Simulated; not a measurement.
# SrF6Cr, PBE +U: a self-consistent calculation at fixed positions

Program: an electronic-structure code (development build), plane waves with its own PAW datasets. The cell is strained, with displaced atoms. It was generated, and needn't be a real material.

## Input

Lengths are in Å, energies in eV and positions fractional. Keys for the starting density, mixing and convergence are left out.

```yaml
crystal:
  lattice:
    - [3.629609, 2.096203, 2.336884]
    - [-3.629485, 2.095453, 2.337363]
    - [-0.000587, -4.193187, 2.338497]
  atoms:
    - { symbol: Sr, position: [0.499318, 0.492356, 0.520462] }
    - { symbol: F, position: [0.29017, 0.879163, 0.279744] }
    - { symbol: F, position: [0.232947, 0.234981, 0.87817] }
    - { symbol: F, position: [0.874783, 0.283905, 0.267526] }
    - { symbol: F, position: [0.713244, 0.14182, 0.745983] }
    - { symbol: F, position: [0.127494, 0.722868, 0.75825] }
    - { symbol: F, position: [0.724796, 0.741434, 0.127047] }
    - { symbol: Cr, position: [0.041655, 0.969187, 0.012399] }
kpoints:
  mp_grid: { grid: [4, 4, 4], shift: [0.0, 0.0, 0.0] }
magnetization:
  spin_polarized: true
scf:
  occupations: { method: fermi_dirac }
hamiltonian:
  pseudopotentials: { kind: paw }
  xc: pbe
  hubbard: { projectors: atomic, sites: [{ species: Cr, l: d, u_eff: 6.9 }] }
basis:
  ecutwfc: 420
```

## Result

- Free energy: -11771.4942 eV per cell, -1471.4368 eV per atom (its zero depends on the PAW datasets)
- Energy extrapolated to zero smearing: -11771.4540 eV per cell
- Valence electrons: 66
- k-points at the start of the run: 36
- Spin: collinear
- Total spin moment of the cell: about 2.0 μB

Electrons near each atom are the smooth valence density's integral over a sphere (radii in Å: Sr 1.40, F 0.96, Cr 1.40). The spheres may overlap, only waves up to 11 Å⁻¹ are summed, and the values aren't ionic charges. The spin moments are the program's own, from other spheres that don't overlap.

| Atom | Electrons | Spin moment, μB |
|---|---|---|
| Sr 1 | 7.95 | 0.00 |
| F 2 | 6.74 | -0.05 |
| F 3 | 6.75 | -0.10 |
| F 4 | 6.64 | -0.13 |
| F 5 | 6.65 | -0.13 |
| F 6 | 6.78 | -0.03 |
| F 7 | 6.67 | -0.13 |
| Cr 8 | 15.06 | 1.94 |

Eigenvalues of the Hubbard occupation matrices (spin up; spin down):

- Cr 8 3d: 0.48 0.51 0.71 0.97 0.98; 0.16 0.18 0.20 0.37 0.41

Long-wave Fourier components of the smooth valence density, as its integral over the cell times exp(-iG·r), in electrons:

| h k l | d, Å | Re | Im |
|---|---|---|---|
| 0 0 1 | 4.683 | 11.8 | -0.04 |
| 0 1 0 | 4.681 | 10.8 | 1.26 |
| 1 0 0 | 4.681 | 9.69 | -2.85 |
| 1 0 -1 | 3.631 | 10.0 | -2.14 |
| 0 1 -1 | 3.630 | 9.18 | 3.52 |
| 1 -1 0 | 3.630 | 6.04 | -4.69 |
| 0 1 1 | 3.063 | 18.3 | 1.24 |
| 1 0 1 | 3.062 | 18.2 | -2.56 |
| 1 1 0 | 3.062 | 15.5 | -3.31 |
| 1 -1 -1 | 2.869 | 11.5 | -2.81 |
| 1 1 -1 | 2.869 | 14.0 | -1.94 |
| 1 -1 1 | 2.869 | 13.2 | -3.79 |
| 0 0 2 | 2.341 | -7.27 | 0.95 |
| 0 2 0 | 2.340 | -8.11 | 2.30 |

This state isn't known to be the ground state.
